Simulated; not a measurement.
# Al2HgBr4, HSE06: a self-consistent calculation at fixed positions

Program: an electronic-structure code (development build), plane waves with its own PAW datasets. The cell is a known structure type with other elements put in, at an estimated volume. It was generated, and needn't be a real material.

## Input

Lengths are in Å, energies in eV and positions fractional. Keys for the starting density, mixing and convergence are left out.

```yaml
crystal:
  lattice:
    - [0.0, 5.955015, 0.0]
    - [5.955015, 0.0, 0.0]
    - [2.977507, 2.977507, -5.602388]
  atoms:
    - { symbol: Al, position: [0.75, 0.25, 0.5] }
    - { symbol: Hg, position: [0.0, 0.0, 0.0] }
    - { symbol: Br, position: [0.403, 0.413, 0.724] }
    - { symbol: Br, position: [0.587, 0.127, 0.276] }
    - { symbol: Br, position: [0.873, 0.863, 0.724] }
    - { symbol: Br, position: [0.137, 0.597, 0.276] }
    - { symbol: Al, position: [0.5, 0.5, 0.0] }
kpoints:
  mp_grid: { grid: [2, 2, 2], shift: [0, 0, 0] }
magnetization:
  spin_polarized: false
scf:
  occupations: { method: fermi_dirac, width: 0.0428 }
hamiltonian:
  pseudopotentials: { kind: paw }
  xc: hse06
basis:
  ecutwfc: 420
```

## Result

The hybrid ran on the mesh above. Its free energy and density were then corrected to a 4×4×3 mesh, by adding the change that a PBE run showed between the two meshes.

- Free energy: -26032.2289 eV per cell, -3718.8898 eV per atom (its zero depends on the PAW datasets)
- Valence electrons: 54
- k-points at the start of the run: 4
- Spin: not polarised

Electrons near each atom are the smooth valence density's integral over a sphere (radii in Å: Al 1.40, Hg 1.40, Br 1.40). The spheres may overlap, only waves up to 11 Å⁻¹ are summed, and the values aren't ionic charges.

| Atom | Electrons |
|---|---|
| Al 1 | 2.06 |
| Hg 2 | 18.74 |
| Br 3 | 6.18 |
| Br 4 | 6.18 |
| Br 5 | 6.18 |
| Br 6 | 6.18 |
| Al 7 | 1.99 |

Long-wave Fourier components of the smooth valence density, as its integral over the cell times exp(-iG·r), in electrons:

| h k l | d, Å | Re | Im |
|---|---|---|---|
| 0 0 1 | 5.602 | 13.7 | 0.00 |
| 0 1 0 | 5.258 | 13.7 | -1.12 |
| 0 1 1 | 5.258 | 13.7 | 1.12 |
| 1 0 0 | 5.258 | 13.7 | 1.12 |
| 1 0 1 | 5.258 | 13.7 | -1.12 |
| 1 -1 0 | 4.211 | 15.8 | 0.00 |
| 1 1 1 | 4.211 | 15.8 | 0.00 |
| 1 1 2 | 3.366 | 15.0 | -13.4 |
| 1 -1 1 | 3.366 | 15.0 | 13.4 |
| 1 -1 -1 | 3.366 | 15.0 | -13.4 |
| 1 1 0 | 3.366 | 15.0 | 13.4 |
| 0 1 2 | 3.164 | 14.1 | -0.74 |
| 1 0 2 | 3.164 | 14.1 | 0.74 |
| 0 1 -1 | 3.164 | 14.1 | 0.74 |

This state isn't known to be the ground state.
